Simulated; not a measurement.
# Cs3GaF6, PBEsol: a self-consistent calculation at fixed positions

Program: an electronic-structure code (development build), plane waves with its own PAW datasets. The cell is a known structure type with other elements put in, at an estimated volume. It was generated, and needn't be a real material.

## Input

Lengths are in Å, energies in eV and positions fractional. Keys for the starting density, mixing and convergence are left out.

```yaml
crystal:
  lattice:
    - [0.0, 4.542966, 4.542966]
    - [4.542966, 0.0, 4.542966]
    - [4.542966, 4.542966, 0.0]
  atoms:
    - { symbol: Cs, position: [0.25, 0.25, 0.25] }
    - { symbol: Cs, position: [0.75, 0.75, 0.75] }
    - { symbol: Cs, position: [0.0, 0.0, 0.0] }
    - { symbol: Ga, position: [0.5, 0.5, 0.5] }
    - { symbol: F, position: [0.7098, 0.2902, 0.2902] }
    - { symbol: F, position: [0.2902, 0.7098, 0.2902] }
    - { symbol: F, position: [0.2902, 0.7098, 0.7098] }
    - { symbol: F, position: [0.7098, 0.2902, 0.7098] }
    - { symbol: F, position: [0.2902, 0.2902, 0.7098] }
    - { symbol: F, position: [0.7098, 0.7098, 0.2902] }
kpoints:
  mp_grid: { grid: [4, 4, 4], shift: [0.0, 0.0, 0.0] }
magnetization:
  spin_polarized: false
scf:
  occupations: { method: cold, width: 0.0215 }
  lower_state_search: "off"
hamiltonian:
  pseudopotentials: { kind: paw }
  xc: pbesol
basis:
  ecutwfc: 420
```

## Result

- Free energy: -25314.2383 eV per cell, -2531.4238 eV per atom (its zero depends on the PAW datasets)
- Energy extrapolated to zero smearing: -25314.2383 eV per cell
- Valence electrons: 82
- k-points at the start of the run: 8
- Spin: not polarised

Electrons near each atom are the smooth valence density's integral over a sphere (radii in Å: Cs 1.40, Ga 1.40, F 0.96). The spheres may overlap, only waves up to 11 Å⁻¹ are summed, and the values aren't ionic charges.

| Atom | Electrons |
|---|---|
| Cs 1 | 6.69 |
| Cs 2 | 6.69 |
| Cs 3 | 6.77 |
| Ga 4 | 13.28 |
| F 5 | 6.71 |
| F 6 | 6.71 |
| F 7 | 6.71 |
| F 8 | 6.71 |
| F 9 | 6.71 |
| F 10 | 6.71 |

Long-wave Fourier components of the smooth valence density, as its integral over the cell times exp(-iG·r), in electrons:

| h k l | d, Å | Re | Im |
|---|---|---|---|
| 0 0 1 | 5.246 | -14.8 | 0.00 |
| 0 1 0 | 5.246 | -14.8 | 0.00 |
| 1 0 0 | 5.246 | -14.8 | 0.00 |
| 1 1 1 | 5.246 | -14.8 | 0.00 |
| 0 1 1 | 4.543 | 19.7 | 0.00 |
| 1 0 1 | 4.543 | 19.7 | 0.00 |
| 1 1 0 | 4.543 | 19.7 | 0.00 |
| 0 1 -1 | 3.212 | 10.9 | 0.00 |
| 1 0 -1 | 3.212 | 10.9 | 0.00 |
| 1 1 2 | 3.212 | 10.9 | 0.00 |
| 1 2 1 | 3.212 | 10.9 | 0.00 |
| 1 -1 0 | 3.212 | 10.9 | 0.00 |
| 2 1 1 | 3.212 | 10.9 | 0.00 |
| 0 1 2 | 2.740 | -4.10 | 0.00 |

This state isn't known to be the ground state.
